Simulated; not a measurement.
# S2Ta, a composed functional: a self-consistent calculation at fixed positions

Program: an electronic-structure code (development build), plane waves with its own PAW datasets. The cell is a known structure type with other elements put in, then strained and with its atoms displaced. It was generated, and needn't be a real material.

## Input

Lengths are in Å, energies in eV and positions fractional. Keys for the starting density, mixing and convergence are left out.

```yaml
crystal:
  lattice:
    - [3.320536, -0.010423, -0.006176]
    - [-1.669294, 2.900593, 4.3e-05]
    - [-1.67428, 0.964075, 5.956054]
  atoms:
    - { symbol: S, position: [0.257508, 0.73584, 0.756398] }
    - { symbol: S, position: [0.786478, 0.264405, 0.288893] }
    - { symbol: Ta, position: [0.932214, 0.920799, 0.996242] }
kpoints:
  mp_grid: { grid: [6, 6, 3], shift: [0.0, 0.5, 0.0] }
magnetization:
  spin_polarized: false
scf:
  occupations: { method: methfessel_paxton, width: 0.0392 }
  lower_state_search: "off"
hamiltonian:
  pseudopotentials: { kind: paw }
  xc: { exchange: r2scan, correlation: pbe }
basis:
  ecutwfc: 500
```

## Result

- Free energy: -11756.8763 eV per cell, -3918.9588 eV per atom (its zero depends on the PAW datasets)
- Energy extrapolated to zero smearing: -11756.8762 eV per cell
- Valence electrons: 25
- k-points at the start of the run: 54
- Spin: not polarised

Electrons near each atom are the smooth valence density's integral over a sphere (radii in Å: S 1.32, Ta 1.40). The spheres may overlap, only waves up to 11 Å⁻¹ are summed, and the values aren't ionic charges.

| Atom | Electrons |
|---|---|
| S 1 | 5.68 |
| S 2 | 5.39 |
| Ta 3 | 11.36 |

Long-wave Fourier components of the smooth valence density, as its integral over the cell times exp(-iG·r), in electrons:

| h k l | d, Å | Re | Im |
|---|---|---|---|
| 0 0 1 | 5.954 | 9.59 | 0.36 |
| 0 0 2 | 2.977 | 1.51 | 1.77 |
| 0 1 0 | 2.859 | 4.94 | 3.00 |
| 1 -1 -1 | 2.852 | 6.59 | -0.57 |
| 1 0 0 | 2.834 | 5.94 | 2.50 |
| 0 1 1 | 2.752 | 0.70 | 3.61 |
| 1 -1 0 | 2.746 | 1.42 | 0.20 |
| 1 0 -1 | 2.738 | 0.92 | 2.31 |
| 0 1 -1 | 2.432 | 7.61 | 2.69 |
| 1 -1 -2 | 2.428 | 8.08 | -0.12 |
| 1 0 1 | 2.411 | 7.42 | 1.22 |
| 0 1 2 | 2.247 | 4.26 | 2.08 |
| 1 -1 1 | 2.244 | 4.37 | -0.28 |
| 1 0 -2 | 2.243 | 4.14 | 1.70 |

This state isn't known to be the ground state.
